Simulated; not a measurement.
# Cu4Zn4, r2SCAN: a self-consistent calculation at fixed positions

Program: an electronic-structure code (development build), plane waves with its own PAW datasets. The cell is strained, with displaced atoms. It was generated, and needn't be a real material.

## Input

Lengths are in Å, energies in eV and positions fractional. Keys for the starting density, mixing and convergence are left out.

```yaml
crystal:
  lattice:
    - [5.798279, -0.039584, -0.123953]
    - [-0.039584, 5.801929, 0.079192]
    - [-0.061977, 0.039596, 2.828389]
  atoms:
    - { symbol: Cu, position: [0.988903, 0.007392, 0.011855] }
    - { symbol: Cu, position: [0.978139, 0.503904, 0.042228] }
    - { symbol: Cu, position: [0.52656, 0.005518, 0.05659] }
    - { symbol: Cu, position: [0.506259, 0.490978, 0.029805] }
    - { symbol: Zn, position: [0.238912, 0.273196, 0.490048] }
    - { symbol: Zn, position: [0.241582, 0.751387, 0.507721] }
    - { symbol: Zn, position: [0.766119, 0.244034, 0.485235] }
    - { symbol: Zn, position: [0.746812, 0.734874, 0.480741] }
kpoints:
  mp_grid: { grid: [3, 3, 6], shift: [0.0, 0.0, 0.5] }
magnetization:
  spin_polarized: false
scf:
  occupations: { method: gaussian, width: 0.2394 }
  lower_state_search: "off"
hamiltonian:
  pseudopotentials: { kind: paw }
  xc: r2scan
basis:
  ecutwfc: 500
```

## Result

- Free energy: -39827.6968 eV per cell, -4978.4621 eV per atom (its zero depends on the PAW datasets)
- Energy extrapolated to zero smearing: -39827.6675 eV per cell
- Valence electrons: 124
- k-points at the start of the run: 27
- Spin: not polarised

Electrons near each atom are the smooth valence density's integral over a sphere (radii in Å: Cu 1.40, Zn 1.40). The spheres may overlap, only waves up to 11 Å⁻¹ are summed, and the values aren't ionic charges.

| Atom | Electrons |
|---|---|
| Cu 1 | 18.88 |
| Cu 2 | 18.98 |
| Cu 3 | 18.81 |
| Cu 4 | 18.85 |
| Zn 5 | 11.61 |
| Zn 6 | 11.55 |
| Zn 7 | 11.83 |
| Zn 8 | 11.74 |

Long-wave Fourier components of the smooth valence density, as its integral over the cell times exp(-iG·r), in electrons:

| h k l | d, Å | Re | Im |
|---|---|---|---|
| 0 1 0 | 5.800 | -2.08 | -1.92 |
| 1 0 0 | 5.794 | 2.24 | 7.23 |
| 1 -1 0 | 4.125 | 0.03 | 1.96 |
| 1 1 0 | 4.073 | 0.49 | 1.53 |
| 0 2 0 | 2.900 | 24.6 | -1.07 |
| 2 0 0 | 2.897 | 23.1 | -0.64 |
| 0 0 1 | 2.826 | 22.5 | -14.3 |
| 1 -2 0 | 2.607 | -6.19 | 7.86 |
| 2 -1 0 | 2.605 | -0.24 | -3.21 |
| 1 0 -1 | 2.584 | -3.95 | 2.86 |
| 1 2 0 | 2.580 | 3.20 | 3.03 |
| 2 1 0 | 2.579 | 2.58 | -6.69 |
| 0 1 1 | 2.568 | 0.41 | -1.04 |
| 0 1 -1 | 2.513 | 2.19 | -1.99 |

This state isn't known to be the ground state.
